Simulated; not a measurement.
# CuNa2Te2, PBE: a self-consistent calculation at fixed positions

Program: an electronic-structure code (development build), plane waves with its own PAW datasets. The cell is a crystal's, with a point defect. It was generated, and needn't be a real material.

## Input

Lengths are in Å, energies in eV and positions fractional. Keys for the starting density, mixing and convergence are left out.

```yaml
crystal:
  lattice:
    - [4.358276, -0.015499, -0.01438]
    - [-0.015499, 4.355234, -0.04395]
    - [-0.023343, -0.071343, 7.023655]
  atoms:
    - { symbol: Cu, position: [0.279949, 0.788844, 0.51326], spin: 1.0 }
    - { symbol: Na, position: [0.287642, 0.223184, 0.12472], spin: 0.0 }
    - { symbol: Na, position: [0.70138, 0.816838, 0.802282], spin: 0.0 }
    - { symbol: Te, position: [0.167806, 0.274491, 0.71656], spin: 0.0 }
    - { symbol: Te, position: [0.724841, 0.80361, 0.269436], spin: 0.0 }
kpoints:
  mp_grid: { grid: [4, 4, 3], shift: [0.5, 0.0, 0.5] }
magnetization:
  spin_polarized: true
scf:
  occupations: { method: cold, width: 0.0571 }
hamiltonian:
  pseudopotentials: { kind: paw }
  xc: pbe
basis:
  ecutwfc: 420
```

## Result

- Free energy: -23560.0859 eV per cell, -4712.0172 eV per atom (its zero depends on the PAW datasets)
- Energy extrapolated to zero smearing: -23560.0853 eV per cell
- Valence electrons: 69
- k-points at the start of the run: 24
- Spin: collinear, with every site's spin moment under 0.01 μB

Electrons near each atom are the smooth valence density's integral over a sphere (radii in Å: Cu 1.40, Na 1.40, Te 1.40). The spheres may overlap, only waves up to 11 Å⁻¹ are summed, and the values aren't ionic charges.

| Atom | Electrons |
|---|---|
| Cu 1 | 18.40 |
| Na 2 | 8.31 |
| Na 3 | 8.32 |
| Te 4 | 14.18 |
| Te 5 | 14.10 |

Long-wave Fourier components of the smooth valence density, as its integral over the cell times exp(-iG·r), in electrons:

| h k l | d, Å | Re | Im |
|---|---|---|---|
| 0 0 1 | 7.022 | -14.1 | 3.29 |
| 1 0 0 | 4.358 | -3.08 | -14.9 |
| 0 1 0 | 4.354 | 10.5 | 14.9 |
| 0 1 -1 | 3.735 | -10.8 | -14.1 |
| 1 0 -1 | 3.714 | -10.0 | 7.41 |
| 1 0 1 | 3.692 | 10.3 | 19.3 |
| 0 1 1 | 3.668 | 6.44 | -20.1 |
| 0 0 2 | 3.511 | -10.4 | -7.10 |
| 1 -1 0 | 3.091 | 12.5 | 11.5 |
| 1 1 0 | 3.069 | -18.4 | -6.67 |
| 1 -1 1 | 2.840 | 10.5 | -2.99 |
| 1 1 -1 | 2.832 | -21.5 | 6.85 |
| 1 -1 -1 | 2.820 | 24.5 | 0.45 |
| 1 1 1 | 2.793 | -11.9 | 6.99 |

This state isn't known to be the ground state.
